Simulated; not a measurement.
# SrIBi, a composed functional: a self-consistent calculation at fixed positions

Program: an electronic-structure code (development build), plane waves with its own PAW datasets. The cell is a known structure type with other elements put in, then strained and with its atoms displaced. It was generated, and needn't be a real material.

## Input

Lengths are in Å, energies in eV and positions fractional. Keys for the starting density, mixing and convergence are left out.

```yaml
crystal:
  lattice:
    - [4.505842, -0.00914, -0.019994]
    - [-2.260836, 3.865528, 0.067843]
    - [-0.031445, 0.105048, 6.826486]
  atoms:
    - { symbol: Sr, position: [0.611032, 0.273782, 0.400074] }
    - { symbol: I, position: [0.416724, 0.718349, 0.691235] }
    - { symbol: Bi, position: [0.06293, 0.064249, 0.021474] }
kpoints:
  mp_grid: { grid: [3, 3, 2], shift: [0, 0, 0] }
magnetization:
  spin_polarized: false
scf:
  occupations: { method: fermi_dirac }
hamiltonian:
  pseudopotentials: { kind: paw }
  xc:
    exchange: pbe
    correlation: pbe
    exx: { coeff: 0.131, omega: 0.318 }
basis:
  ecutwfc: 420
```

## Result

The hybrid ran on the mesh above. Its free energy and density were then corrected to a 5×5×3 mesh, by adding the change that a PBE run showed between the two meshes.

- Free energy: -23460.5352 eV per cell, -7820.1784 eV per atom (its zero depends on the PAW datasets)
- Valence electrons: 42
- k-points at the start of the run: 10
- Spin: not polarised

Electrons near each atom are the smooth valence density's integral over a sphere (radii in Å: Sr 1.40, I 1.40, Bi 1.40). The spheres may overlap, only waves up to 11 Å⁻¹ are summed, and the values aren't ionic charges.

| Atom | Electrons |
|---|---|
| Sr 1 | 8.03 |
| I 2 | 15.18 |
| Bi 3 | 12.73 |

Long-wave Fourier components of the smooth valence density, as its integral over the cell times exp(-iG·r), in electrons:

| h k l | d, Å | Re | Im |
|---|---|---|---|
| 0 0 1 | 6.824 | 0.82 | 7.51 |
| 1 -1 0 | 3.898 | 2.97 | 6.63 |
| 1 0 0 | 3.885 | -5.97 | -6.13 |
| 0 1 0 | 3.860 | 5.88 | 2.20 |
| 1 -1 -1 | 3.419 | 24.9 | 2.78 |
| 0 0 2 | 3.412 | 1.86 | -5.01 |
| 0 1 1 | 3.404 | -4.25 | -5.97 |
| 1 0 1 | 3.387 | 21.6 | -11.9 |
| 1 0 -1 | 3.365 | 8.16 | 3.68 |
| 1 -1 1 | 3.352 | -0.18 | -3.11 |
| 0 1 -1 | 3.317 | 22.8 | -0.57 |
| 1 -1 -2 | 2.597 | -1.11 | -5.46 |
| 0 1 2 | 2.596 | 15.7 | -11.0 |
| 1 0 2 | 2.573 | 4.41 | 2.45 |

This state isn't known to be the ground state.
